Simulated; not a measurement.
# NaO2Rh, r2SCAN0: a self-consistent calculation at fixed positions

Program: an electronic-structure code (development build), plane waves with its own PAW datasets. The cell is strained, with displaced atoms. It was generated, and needn't be a real material.

## Input

Lengths are in Å, energies in eV and positions fractional. Keys for the starting density, mixing and convergence are left out.

```yaml
crystal:
  lattice:
    - [3.086027, 0.087471, -0.090785]
    - [-1.467261, 2.639371, -0.005903]
    - [-0.202219, -1.88772, 5.328573]
  atoms:
    - { symbol: Na, position: [0.009576, 0.028386, 0.013984] }
    - { symbol: O, position: [0.294614, 0.493482, 0.720369] }
    - { symbol: O, position: [0.787587, 0.514866, 0.291479] }
    - { symbol: Rh, position: [0.517271, 0.042805, 0.501502] }
kpoints:
  mp_grid: { grid: [4, 5, 2], shift: [0, 0, 0] }
magnetization:
  spin_polarized: false
scf:
  occupations: { method: fermi_dirac, width: 0.0104 }
hamiltonian:
  pseudopotentials: { kind: paw }
  xc: r2scan0
basis:
  ecutwfc: 500
```

## Result

The hybrid ran on the mesh above. Its free energy and density were then corrected to a 7×7×4 mesh, by adding the change that an r2SCAN run showed between the two meshes.

- Free energy: -9038.3977 eV per cell, -2259.5994 eV per atom (its zero depends on the PAW datasets)
- Valence electrons: 38
- k-points at the start of the run: 22
- Spin: not polarised

Electrons near each atom are the smooth valence density's integral over a sphere (radii in Å: Na 1.40, O 0.95, Rh 1.40). The spheres may overlap, only waves up to 11 Å⁻¹ are summed, and the values aren't ionic charges.

| Atom | Electrons |
|---|---|
| Na 1 | 8.57 |
| O 2 | 5.71 |
| O 3 | 5.72 |
| Rh 4 | 16.39 |

Long-wave Fourier components of the smooth valence density, as the integral over the cell of the density times exp(-iG·r), in electrons:

| h k l | d, Å | Re | Im |
|---|---|---|---|
| 0 0 1 | 5.285 | -8.83 | -0.47 |
| 1 0 0 | 2.665 | -3.36 | 0.72 |
| 0 1 -1 | 2.657 | -1.58 | 1.85 |
| 0 0 2 | 2.643 | 8.23 | -0.72 |
| 1 0 -1 | 2.642 | 7.95 | 1.00 |
| 1 -1 0 | 2.586 | -2.19 | -0.87 |
| 0 1 0 | 2.511 | 6.89 | -3.29 |
| 1 -1 1 | 2.455 | 7.39 | 3.55 |
| 0 1 -2 | 2.257 | 20.0 | -1.66 |
| 1 -1 -1 | 2.210 | 19.6 | 1.20 |
| 1 0 1 | 2.183 | 19.4 | -3.64 |
| 1 0 -2 | 2.145 | 1.01 | 0.78 |
| 0 1 1 | 2.011 | 0.33 | 0.36 |
| 1 -1 2 | 1.985 | 0.70 | -1.86 |

This state isn't known to be the ground state.
